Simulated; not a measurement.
# O2Pa2, PBE: a self-consistent calculation at fixed positions

Program: an electronic-structure code (development build), plane waves with its own PAW datasets. The cell is strained, with displaced atoms. It was generated, and needn't be a real material.

## Input

Lengths are in Å, energies in eV and positions fractional. Keys for the starting density, mixing and convergence are left out.

```yaml
crystal:
  lattice:
    - [-2.472326, 5.055233, 2.491111]
    - [2.503216, -0.009133, 2.540267]
    - [2.482584, 2.526996, 0.011499]
  atoms:
    - { symbol: O, position: [0.224195, 0.774571, 0.46821] }
    - { symbol: O, position: [0.736333, 0.229212, 0.508792] }
    - { symbol: Pa, position: [0.004538, 0.97446, 0.015723] }
    - { symbol: Pa, position: [0.464728, 0.529506, 0.03875] }
kpoints:
  mp_grid: { grid: [3, 6, 6], shift: [0.5, 0.0, 0.0] }
magnetization:
  spin_polarized: false
scf:
  occupations: { method: fermi_dirac }
  lower_state_search: "off"
hamiltonian:
  pseudopotentials: { kind: paw }
  xc: pbe
basis:
  ecutwfc: 420
```

## Result

- Free energy: -28434.7979 eV per cell, -7108.6995 eV per atom (its zero depends on the PAW datasets)
- Energy extrapolated to zero smearing: -28434.6790 eV per cell
- Valence electrons: 38
- k-points at the start of the run: 56
- Spin: not polarised

Electrons near each atom are the smooth valence density's integral over a sphere (radii in Å: O 0.95, Pa 1.40). The spheres may overlap, only waves up to 11 Å⁻¹ are summed, and the values aren't ionic charges.

| Atom | Electrons |
|---|---|
| O 1 | 5.76 |
| O 2 | 5.62 |
| Pa 3 | 9.91 |
| Pa 4 | 9.89 |

Long-wave Fourier components of the smooth valence density, as the integral over the cell of the density times exp(-iG·r), in electrons:

| h k l | d, Å | Re | Im |
|---|---|---|---|
| 1 0 0 | 5.767 | 0.65 | -2.39 |
| 0 1 0 | 3.055 | 1.30 | 1.63 |
| 1 0 1 | 3.043 | -1.44 | -0.88 |
| 0 1 1 | 3.014 | 0.31 | 2.38 |
| 1 -1 0 | 2.922 | 0.13 | -0.20 |
| 1 1 1 | 2.908 | 0.39 | -2.35 |
| 0 0 1 | 2.890 | 0.19 | -2.11 |
| 2 0 0 | 2.884 | 0.02 | -0.47 |
| 2 0 1 | 2.530 | 13.7 | 2.52 |
| 1 1 0 | 2.522 | 14.2 | 1.42 |
| 1 -1 -1 | 2.485 | 13.2 | 2.11 |
| 2 1 1 | 2.315 | -0.44 | -0.20 |
| 2 -1 0 | 2.311 | -1.09 | -2.55 |
| 1 0 -1 | 2.284 | 0.93 | -0.95 |

This state isn't known to be the ground state.
